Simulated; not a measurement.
# Y2Au2Cd2Se6, PBE: a self-consistent calculation at fixed positions

Program: an electronic-structure code (development build), plane waves with its own PAW datasets. The cell is a known structure type with other elements put in, at an estimated volume. It was generated, and needn't be a real material.

## Input

Lengths are in Å, energies in eV and positions fractional. Keys for the starting density, mixing and convergence are left out.

```yaml
crystal:
  lattice:
    - [4.020976, 0.0, 0.0]
    - [2.010488, -7.469691, 0.0]
    - [0.0, 0.0, -10.4833]
  atoms:
    - { symbol: "Y", position: [0.0, 0.0, 0.0] }
    - { symbol: "Y", position: [0.0, 0.0, 0.5] }
    - { symbol: Au, position: [0.74256, 0.51488, 0.75] }
    - { symbol: Au, position: [0.25744, 0.48512, 0.25] }
    - { symbol: Cd, position: [0.45839, 0.08322, 0.75] }
    - { symbol: Cd, position: [0.54161, 0.91678, 0.25] }
    - { symbol: Se, position: [0.3793, 0.2414, 0.95402] }
    - { symbol: Se, position: [0.6207, 0.7586, 0.45402] }
    - { symbol: Se, position: [0.6207, 0.7586, 0.04598] }
    - { symbol: Se, position: [0.3793, 0.2414, 0.54598] }
    - { symbol: Se, position: [0.05984, 0.88032, 0.75] }
    - { symbol: Se, position: [0.94016, 0.11968, 0.25] }
kpoints:
  mp_grid: { grid: [5, 3, 2], shift: [0.0, 0.0, 0.0] }
magnetization:
  spin_polarized: false
scf:
  occupations: { method: fermi_dirac }
  lower_state_search: "off"
hamiltonian:
  pseudopotentials: { kind: paw }
  xc: pbe
basis:
  ecutwfc: 420
```

## Result

- Free energy: -83324.4409 eV per cell, -6943.7034 eV per atom (its zero depends on the PAW datasets)
- Energy extrapolated to zero smearing: -83324.3818 eV per cell
- Valence electrons: 196
- k-points at the start of the run: 16
- Spin: not polarised

Electrons near each atom are the smooth valence density's integral over a sphere (radii in Å: Y 1.40, Au 1.40, Cd 1.40, Se 1.40). The spheres may overlap, only waves up to 11 Å⁻¹ are summed, and the values aren't ionic charges.

| Atom | Electrons |
|---|---|
| Y 1 | 9.01 |
| Y 2 | 9.01 |
| Au 3 | 17.48 |
| Au 4 | 17.48 |
| Cd 5 | 19.10 |
| Cd 6 | 19.10 |
| Se 7 | 15.12 |
| Se 8 | 15.12 |
| Se 9 | 15.12 |
| Se 10 | 15.12 |
| Se 11 | 15.19 |
| Se 12 | 15.19 |

Long-wave Fourier components of the smooth valence density, as its integral over the cell times exp(-iG·r), in electrons:

| h k l | d, Å | Re | Im |
|---|---|---|---|
| 0 1 0 | 7.470 | 41.1 | 0.00 |
| 0 1 1 | 6.083 | 11.4 | 0.00 |
| 0 1 -1 | 6.083 | -11.4 | 0.00 |
| 0 0 2 | 5.242 | -31.0 | 0.00 |
| 0 1 2 | 4.291 | -0.66 | 0.00 |
| 0 1 -2 | 4.291 | -0.66 | 0.00 |
| 1 0 0 | 3.883 | -30.9 | 0.00 |
| 1 1 0 | 3.883 | -30.9 | 0.00 |
| 0 2 0 | 3.735 | 8.04 | 0.00 |
| 1 0 1 | 3.641 | -0.77 | 0.00 |
| 1 0 -1 | 3.641 | 0.77 | 0.00 |
| 1 1 1 | 3.641 | 0.77 | 0.00 |
| 1 1 -1 | 3.641 | -0.77 | 0.00 |
| 0 2 1 | 3.518 | 8.05 | 0.00 |

This state isn't known to be the ground state.
